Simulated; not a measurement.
# S4La2Cu2, PBE: a self-consistent calculation at fixed positions

Program: an electronic-structure code (development build), plane waves with its own PAW datasets. The cell is a known structure type with other elements put in, then strained and with its atoms displaced. It was generated, and needn't be a real material.

## Input

Lengths are in Å, energies in eV and positions fractional. Keys for the starting density, mixing and convergence are left out.

```yaml
crystal:
  lattice:
    - [4.402345, 0.102481, 0.111447]
    - [0.102481, 4.196427, 0.027379]
    - [0.237533, 0.058355, 8.984232]
  atoms:
    - { symbol: S, position: [0.252687, 0.761848, 0.995315] }
    - { symbol: S, position: [0.766988, 0.239861, 0.993523] }
    - { symbol: S, position: [0.248346, 0.232589, 0.663634] }
    - { symbol: S, position: [0.786748, 0.742822, 0.334531] }
    - { symbol: La, position: [0.249253, 0.252717, 0.148685] }
    - { symbol: La, position: [0.752748, 0.750959, 0.841074] }
    - { symbol: Cu, position: [0.281626, 0.748734, 0.505987] }
    - { symbol: Cu, position: [0.740734, 0.233706, 0.496162] }
kpoints:
  mp_grid: { grid: [4, 4, 2], shift: [0.5, 0.5, 0.5] }
magnetization:
  spin_polarized: false
scf:
  occupations: { method: fermi_dirac }
  lower_state_search: "off"
hamiltonian:
  pseudopotentials: { kind: paw }
  xc: pbe
basis:
  ecutwfc: 420
```

## Result

- Free energy: -29366.3131 eV per cell, -3670.7891 eV per atom (its zero depends on the PAW datasets)
- Energy extrapolated to zero smearing: -29366.3130 eV per cell
- Valence electrons: 84
- k-points at the start of the run: 16
- Spin: not polarised

Electrons near each atom are the smooth valence density's integral over a sphere (radii in Å: S 1.32, La 1.40, Cu 1.40). The spheres may overlap, only waves up to 11 Å⁻¹ are summed, and the values aren't ionic charges.

| Atom | Electrons |
|---|---|
| S 1 | 5.81 |
| S 2 | 5.80 |
| S 3 | 5.24 |
| S 4 | 5.23 |
| La 5 | 8.47 |
| La 6 | 8.49 |
| Cu 7 | 18.25 |
| Cu 8 | 18.24 |

Long-wave Fourier components of the smooth valence density, as its integral over the cell times exp(-iG·r), in electrons:

| h k l | d, Å | Re | Im |
|---|---|---|---|
| 0 0 1 | 8.975 | -20.4 | 0.95 |
| 0 0 2 | 4.487 | 33.2 | -0.19 |
| 1 0 0 | 4.394 | -2.73 | 0.17 |
| 0 1 0 | 4.193 | 2.29 | 0.12 |
| 1 0 1 | 4.029 | 1.74 | -1.32 |
| 1 0 -1 | 3.869 | 6.19 | 0.21 |
| 0 1 1 | 3.815 | -5.08 | 0.23 |
| 0 1 -1 | 3.782 | 2.72 | -0.92 |
| 1 0 2 | 3.223 | -19.6 | 0.51 |
| 1 1 0 | 3.107 | 20.8 | -0.49 |
| 0 1 2 | 3.081 | -9.12 | -0.70 |
| 1 0 -2 | 3.062 | 10.5 | -1.02 |
| 0 1 -2 | 3.047 | 12.3 | -0.35 |
| 0 0 3 | 2.992 | -26.2 | 0.49 |

This state isn't known to be the ground state.
